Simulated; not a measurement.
# N4Sr4, PBEsol: a self-consistent calculation at fixed positions

Program: an electronic-structure code (development build), plane waves with its own PAW datasets. The cell matches entry 1534681 of the Crystallography Open Database, at 1.041 times its volume per atom.

## Input

Lengths are in Å, energies in eV and positions fractional. Keys for the starting density, mixing and convergence are left out.

```yaml
crystal:
  lattice:
    - [6.8205312, 1.93042316, 0.0]
    - [6.8205312, -1.93042316, 0.0]
    - [0.55981055, 0.0, -6.79019859]
  atoms:
    - { symbol: "N", position: [0.0221, 0.0221, 0.9167] }
    - { symbol: "N", position: [0.9779, 0.9779, 0.0833] }
    - { symbol: Sr, position: [0.3559, 0.3559, 0.908] }
    - { symbol: Sr, position: [0.6441, 0.6441, 0.092] }
    - { symbol: "N", position: [0.2441, 0.2441, 0.2514] }
    - { symbol: "N", position: [0.7559, 0.7559, 0.7486] }
    - { symbol: Sr, position: [0.154, 0.154, 0.6074] }
    - { symbol: Sr, position: [0.846, 0.846, 0.3926] }
kpoints:
  mp_grid: { grid: [5, 5, 3], shift: [0.0, 0.0, 0.5] }
magnetization:
  spin_polarized: false
scf:
  occupations: { method: methfessel_paxton, width: 0.0509 }
  lower_state_search: "off"
hamiltonian:
  pseudopotentials: { kind: paw }
  xc: pbesol
basis:
  ecutwfc: 420
```

## Result

- Free energy: -15487.4914 eV per cell, -1935.9364 eV per atom (its zero depends on the PAW datasets)
- Energy extrapolated to zero smearing: -15487.4908 eV per cell
- Valence electrons: 60
- k-points at the start of the run: 24
- Spin: not polarised

Electrons near each atom are the smooth valence density's integral over a sphere (radii in Å: N 1.02, Sr 1.40). The spheres may overlap, only waves up to 11 Å⁻¹ are summed, and the values aren't ionic charges.

| Atom | Electrons |
|---|---|
| N 1 | 5.25 |
| N 2 | 5.25 |
| Sr 3 | 8.10 |
| Sr 4 | 8.10 |
| N 5 | 4.63 |
| N 6 | 4.63 |
| Sr 7 | 8.14 |
| Sr 8 | 8.14 |

Long-wave Fourier components of the smooth valence density, as its integral over the cell times exp(-iG·r), in electrons:

| h k l | d, Å | Re | Im |
|---|---|---|---|
| 1 1 0 | 6.798 | -10.8 | 0.00 |
| 0 0 1 | 6.790 | 8.91 | 0.00 |
| 1 1 1 | 5.014 | 9.76 | 0.00 |
| 1 1 -1 | 4.618 | 6.91 | 0.00 |
| 0 1 0 | 3.714 | 7.40 | 0.00 |
| 1 0 0 | 3.714 | 7.40 | 0.00 |
| 2 2 0 | 3.399 | -3.55 | 0.00 |
| 0 0 2 | 3.395 | 2.10 | 0.00 |
| 0 1 1 | 3.290 | -1.30 | 0.00 |
| 1 0 1 | 3.290 | -1.30 | 0.00 |
| 0 1 -1 | 3.228 | -6.33 | 0.00 |
| 1 0 -1 | 3.228 | -6.33 | 0.00 |
| 2 2 1 | 3.144 | 4.65 | 0.00 |
| 1 1 2 | 3.142 | -7.32 | 0.00 |

This state isn't known to be the ground state.
